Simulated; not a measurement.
# Ba, PBE: a self-consistent calculation at fixed positions

Program: an electronic-structure code (development build), plane waves with its own PAW datasets. The system is an isolated atom, molecule or cluster in a periodic box.

## Input

Lengths are in Å, energies in eV and positions fractional. Keys for the starting density, mixing and convergence are left out.

```yaml
crystal:
  lattice:
    - [11.906369, 0.0, 0.0]
    - [0.0, 11.196096, 0.0]
    - [0.0, 0.0, 9.449541]
  atoms:
    - { symbol: Ba, position: [0.991536, 0.411885, 0.837362] }
kpoints:
  mp_grid: { grid: [1, 1, 1], shift: [0.0, 0.0, 0.0] }
magnetization:
  spin_polarized: false
scf:
  occupations: { method: cold, width: 0.0972 }
  lower_state_search: "off"
hamiltonian:
  pseudopotentials: { kind: paw }
  xc: pbe
basis:
  ecutwfc: 420
```

## Result

- Free energy: -5947.7326 eV per cell, -5947.7326 eV per atom (its zero depends on the PAW datasets)
- Energy extrapolated to zero smearing: -5947.7326 eV per cell
- Valence electrons: 10
- k-points at the start of the run: 1
- Spin: not polarised

Electrons near each atom are the smooth valence density's integral over a sphere (radii in Å: Ba 1.40). The spheres may overlap, only waves up to 11 Å⁻¹ are summed, and the values aren't ionic charges.

| Atom | Electrons |
|---|---|
| Ba 1 | 7.19 |

Long-wave Fourier components of the smooth valence density, as its integral over the cell times exp(-iG·r), in electrons:

| h k l | d, Å | Re | Im |
|---|---|---|---|
| 1 0 0 | 11.906 | 9.01 | 0.48 |
| 0 1 0 | 11.196 | -7.57 | -4.68 |
| 0 0 1 | 9.450 | 4.42 | 7.23 |
| 1 1 0 | 8.156 | -6.67 | -4.63 |
| 1 -1 0 | 8.156 | -7.12 | 3.90 |
| 1 0 1 | 7.402 | 3.70 | 6.83 |
| 1 0 -1 | 7.402 | 4.40 | -6.40 |
| 0 1 1 | 7.221 | 0.04 | -7.68 |
| 0 1 -1 | 7.221 | -6.86 | 3.47 |
| 1 1 1 | 6.174 | 0.41 | -7.09 |
| 1 1 -1 | 6.174 | -6.50 | 2.86 |
| 1 -1 1 | 6.174 | -6.16 | -3.54 |
| 1 -1 -1 | 6.174 | -0.34 | 7.09 |
| 2 0 0 | 5.953 | 6.95 | 0.74 |

This state isn't known to be the ground state.
